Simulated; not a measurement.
# PtSc, r2SCAN: a self-consistent calculation at fixed positions

Program: an electronic-structure code (development build), plane waves with its own PAW datasets. The cell matches entry 1523662 of the Crystallography Open Database, at 1.031 times its volume per atom.

## Input

Lengths are in Å, energies in eV and positions fractional. Keys for the starting density, mixing and convergence are left out.

```yaml
crystal:
  lattice:
    - [3.301597, 0.0, 0.0]
    - [0.0, 3.301597, 0.0]
    - [0.0, 0.0, 3.301597]
  atoms:
    - { symbol: Pt, position: [0.0, 0.0, 0.0] }
    - { symbol: Sc, position: [0.5, 0.5, 0.5] }
kpoints:
  mp_grid: { grid: [5, 5, 5], shift: [0.5, 0.5, 0.5] }
magnetization:
  spin_polarized: false
scf:
  occupations: { method: fermi_dirac }
  lower_state_search: "off"
hamiltonian:
  pseudopotentials: { kind: paw }
  xc: r2scan
basis:
  ecutwfc: 500
```

## Result

- Free energy: -14680.1378 eV per cell, -7340.0689 eV per atom (its zero depends on the PAW datasets)
- Energy extrapolated to zero smearing: -14680.1345 eV per cell
- Valence electrons: 29
- k-points at the start of the run: 10
- Spin: not polarised

Electrons near each atom are the smooth valence density's integral over a sphere (radii in Å: Pt 1.40, Sc 1.40). The spheres may overlap, only waves up to 11 Å⁻¹ are summed, and the values aren't ionic charges.

| Atom | Electrons |
|---|---|
| Pt 1 | 17.07 |
| Sc 2 | 9.56 |

Long-wave Fourier components of the smooth valence density, as its integral over the cell times exp(-iG·r), in electrons:

| h k l | d, Å | Re | Im |
|---|---|---|---|
| 0 0 1 | 3.302 | 5.09 | 0.00 |
| 0 1 0 | 3.302 | 5.09 | 0.00 |
| 1 0 0 | 3.302 | 5.09 | 0.00 |
| 0 1 1 | 2.335 | 13.0 | 0.00 |
| 0 1 -1 | 2.335 | 13.0 | 0.00 |
| 1 0 1 | 2.335 | 13.0 | 0.00 |
| 1 0 -1 | 2.335 | 13.0 | 0.00 |
| 1 1 0 | 2.335 | 13.0 | 0.00 |
| 1 -1 0 | 2.335 | 13.0 | 0.00 |
| 1 1 1 | 1.906 | 1.94 | 0.00 |
| 1 1 -1 | 1.906 | 1.94 | 0.00 |
| 1 -1 1 | 1.906 | 1.94 | 0.00 |
| 1 -1 -1 | 1.906 | 1.94 | 0.00 |
| 0 0 2 | 1.651 | 7.19 | 0.00 |

This state isn't known to be the ground state.
